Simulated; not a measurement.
# Cs2PdCl4, PBE with spin-orbit coupling: a self-consistent calculation at fixed positions

Program: an electronic-structure code (development build), plane waves with its own PAW datasets. The cell matches entry 1532216 of the Crystallography Open Database, at 1.042 times its volume per atom.

## Input

Lengths are in Å, energies in eV and positions fractional. Keys for the starting density, mixing and convergence are left out.

```yaml
crystal:
  lattice:
    - [7.518351, 0.0, 0.0]
    - [0.0, 7.518351, 0.0]
    - [0.0, 0.0, 4.743907]
  atoms:
    - { symbol: Cs, position: [0.0, 0.5, 0.5] }
    - { symbol: Cs, position: [0.5, 0.0, 0.5] }
    - { symbol: Pd, position: [0.0, 0.0, 0.0], spin: 1, spin_axis: [0.0, 0.0, 1.0] }
    - { symbol: Cl, position: [0.221, 0.221, 0.0] }
    - { symbol: Cl, position: [0.779, 0.221, 0.0] }
    - { symbol: Cl, position: [0.779, 0.779, 0.0] }
    - { symbol: Cl, position: [0.221, 0.779, 0.0] }
kpoints:
  mp_grid: { grid: [3, 3, 4], shift: [0.5, 0.5, 0.5] }
magnetization:
  noncollinear: true
  spin_orbit: true
scf:
  occupations: { method: fermi_dirac, width: 0.0426 }
hamiltonian:
  pseudopotentials: { kind: paw_fr }
  xc: pbe
basis:
  ecutwfc: 420
```

## Result

- Free energy: -22652.9845 eV per cell, -3236.1406 eV per atom (its zero depends on the PAW datasets)
- Energy extrapolated to zero smearing: -22652.9845 eV per cell
- Valence electrons: 64
- k-points at the start of the run: 6
- Spin: spinor wavefunctions, with every site's spin moment under 0.01 μB

Electrons near each atom are the smooth valence density's integral over a sphere (radii in Å: Cs 1.40, Pd 1.40, Cl 1.28). The spheres may overlap, only waves up to 11 Å⁻¹ are summed, and the values aren't ionic charges.

| Atom | Electrons |
|---|---|
| Cs 1 | 6.69 |
| Cs 2 | 6.69 |
| Pd 3 | 17.29 |
| Cl 4 | 6.22 |
| Cl 5 | 6.22 |
| Cl 6 | 6.22 |
| Cl 7 | 6.22 |

Long-wave Fourier components of the smooth valence density, as its integral over the cell times exp(-iG·r), in electrons:

| h k l | d, Å | Re | Im |
|---|---|---|---|
| 0 1 0 | 7.518 | 21.3 | 0.00 |
| 1 0 0 | 7.518 | 21.3 | 0.00 |
| 1 1 0 | 5.316 | 3.94 | 0.00 |
| 1 -1 0 | 5.316 | 3.94 | 0.00 |
| 0 0 1 | 4.744 | 25.3 | 0.00 |
| 0 1 1 | 4.012 | 17.3 | 0.00 |
| 0 1 -1 | 4.012 | 17.3 | 0.00 |
| 1 0 1 | 4.012 | 17.3 | 0.00 |
| 1 0 -1 | 4.012 | 17.3 | 0.00 |
| 0 2 0 | 3.759 | 5.00 | 0.00 |
| 2 0 0 | 3.759 | 5.00 | 0.00 |
| 1 1 1 | 3.540 | 21.4 | 0.00 |
| 1 1 -1 | 3.540 | 21.4 | 0.00 |
| 1 -1 1 | 3.540 | 21.4 | 0.00 |

This state isn't known to be the ground state.
